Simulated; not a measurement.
# MgCa3, PBE: a self-consistent calculation at fixed positions

Program: an electronic-structure code (development build), plane waves with its own PAW datasets. The cell is a known structure type with other elements put in, at an estimated volume. It was generated, and needn't be a real material.

## Input

Lengths are in Å, energies in eV and positions fractional. Keys for the starting density, mixing and convergence are left out.

```yaml
crystal:
  lattice:
    - [4.566307, 0.0, 0.0]
    - [0.0, 4.566307, 0.0]
    - [0.0, 0.0, 4.566307]
  atoms:
    - { symbol: Mg, position: [0.0, 0.0, 0.0] }
    - { symbol: Ca, position: [0.0, 0.5, 0.5] }
    - { symbol: Ca, position: [0.5, 0.0, 0.5] }
    - { symbol: Ca, position: [0.5, 0.5, 0.0] }
kpoints:
  mp_grid: { grid: [4, 4, 4], shift: [0.5, 0.5, 0.5] }
magnetization:
  spin_polarized: false
scf:
  occupations: { method: fermi_dirac }
  lower_state_search: "off"
hamiltonian:
  pseudopotentials: { kind: paw }
  xc: pbe
basis:
  ecutwfc: 420
```

## Result

- Free energy: -7372.4238 eV per cell, -1843.1059 eV per atom (its zero depends on the PAW datasets)
- Energy extrapolated to zero smearing: -7372.3347 eV per cell
- Valence electrons: 40
- k-points at the start of the run: 4
- Spin: not polarised

Electrons near each atom are the smooth valence density's integral over a sphere (radii in Å: Mg 1.40, Ca 1.40). The spheres may overlap, only waves up to 11 Å⁻¹ are summed, and the values aren't ionic charges.

| Atom | Electrons |
|---|---|
| Mg 1 | 9.08 |
| Ca 2 | 8.65 |
| Ca 3 | 8.65 |
| Ca 4 | 8.65 |

Long-wave Fourier components of the smooth valence density, as its integral over the cell times exp(-iG·r), in electrons:

| h k l | d, Å | Re | Im |
|---|---|---|---|
| 0 0 1 | 4.566 | 0.92 | 0.00 |
| 0 1 0 | 4.566 | 0.92 | 0.00 |
| 1 0 0 | 4.566 | 0.92 | 0.00 |
| 0 1 1 | 3.229 | 1.46 | 0.00 |
| 0 1 -1 | 3.229 | 1.46 | 0.00 |
| 1 0 1 | 3.229 | 1.46 | 0.00 |
| 1 0 -1 | 3.229 | 1.46 | 0.00 |
| 1 1 0 | 3.229 | 1.46 | 0.00 |
| 1 -1 0 | 3.229 | 1.46 | 0.00 |
| 1 1 1 | 2.636 | 21.5 | 0.00 |
| 1 1 -1 | 2.636 | 21.5 | 0.00 |
| 1 -1 1 | 2.636 | 21.5 | 0.00 |
| 1 -1 -1 | 2.636 | 21.5 | 0.00 |
| 0 0 2 | 2.283 | 19.3 | 0.00 |

This state isn't known to be the ground state.
